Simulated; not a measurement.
# Pb2Te2O8F, r2SCAN: a self-consistent calculation at fixed positions

Program: an electronic-structure code (development build), plane waves with its own PAW datasets. The cell is a crystal's, with a point defect. It was generated, and needn't be a real material.

## Input

Lengths are in Å, energies in eV and positions fractional. Keys for the starting density, mixing and convergence are left out.

```yaml
crystal:
  lattice:
    - [0.004618, 5.160718, 0.002345]
    - [5.608798, 0.005054, 0.001239]
    - [-1.762772, 2.575955, -6.185419]
  atoms:
    - { symbol: Pb, position: [0.737368, 0.262223, 0.007479] }
    - { symbol: Pb, position: [0.274002, 0.743985, 0.989231] }
    - { symbol: Te, position: [0.008278, 0.501377, 0.483822] }
    - { symbol: Te, position: [0.520465, 0.008382, 0.496253] }
    - { symbol: O, position: [0.023765, 0.413646, 0.208594] }
    - { symbol: O, position: [0.240789, 0.057288, 0.784198] }
    - { symbol: O, position: [0.985369, 0.54724, 0.787602] }
    - { symbol: O, position: [0.777376, 0.933582, 0.200108] }
    - { symbol: O, position: [0.747005, 0.811771, 0.593993] }
    - { symbol: O, position: [0.357875, 0.65918, 0.406873] }
    - { symbol: O, position: [0.258827, 0.179228, 0.391136] }
    - { symbol: O, position: [0.650396, 0.3205, 0.607533] }
    - { symbol: F, position: [0.397061, 0.48202, 0.554966] }
kpoints:
  mp_grid: { grid: [4, 4, 3], shift: [0.0, 0.5, 0.5] }
magnetization:
  spin_polarized: false
scf:
  occupations: { method: fermi_dirac }
  lower_state_search: "off"
hamiltonian:
  pseudopotentials: { kind: paw }
  xc: r2scan
basis:
  ecutwfc: 500
```

## Result

- Free energy: -43174.5142 eV per cell, -3321.1165 eV per atom (its zero depends on the PAW datasets)
- Energy extrapolated to zero smearing: -43174.4435 eV per cell
- Valence electrons: 115
- k-points at the start of the run: 24
- Spin: not polarised

Electrons near each atom are the smooth valence density's integral over a sphere (radii in Å: Pb 1.40, Te 1.40, O 0.95, F 0.96). The spheres may overlap, only waves up to 11 Å⁻¹ are summed, and the values aren't ionic charges.

| Atom | Electrons |
|---|---|
| Pb 1 | 11.74 |
| Pb 2 | 11.72 |
| Te 3 | 14.91 |
| Te 4 | 14.71 |
| O 5 | 5.78 |
| O 6 | 5.67 |
| O 7 | 5.65 |
| O 8 | 5.68 |
| O 9 | 5.75 |
| O 10 | 5.71 |
| O 11 | 5.71 |
| O 12 | 5.73 |
| F 13 | 6.77 |

Long-wave Fourier components of the smooth valence density, as its integral over the cell times exp(-iG·r), in electrons:

| h k l | d, Å | Re | Im |
|---|---|---|---|
| 0 0 1 | 6.186 | -22.2 | 1.00 |
| 0 1 0 | 5.393 | -8.27 | -2.48 |
| 0 1 -1 | 4.764 | 7.13 | 2.53 |
| 1 0 0 | 4.764 | -2.21 | -2.99 |
| 1 0 1 | 4.761 | 10.9 | -0.21 |
| 1 1 0 | 3.777 | -10.9 | 5.07 |
| 1 -1 1 | 3.770 | 9.02 | -2.88 |
| 0 1 1 | 3.604 | 3.75 | -0.89 |
| 1 1 1 | 3.398 | 31.1 | -4.13 |
| 1 -1 0 | 3.395 | -30.0 | 5.06 |
| 1 0 -1 | 3.223 | 9.52 | 5.38 |
| 1 0 2 | 3.220 | 3.24 | 2.79 |
| 0 0 2 | 3.093 | 27.0 | -1.85 |
| 1 1 -1 | 3.074 | 24.5 | -9.33 |

This state isn't known to be the ground state.
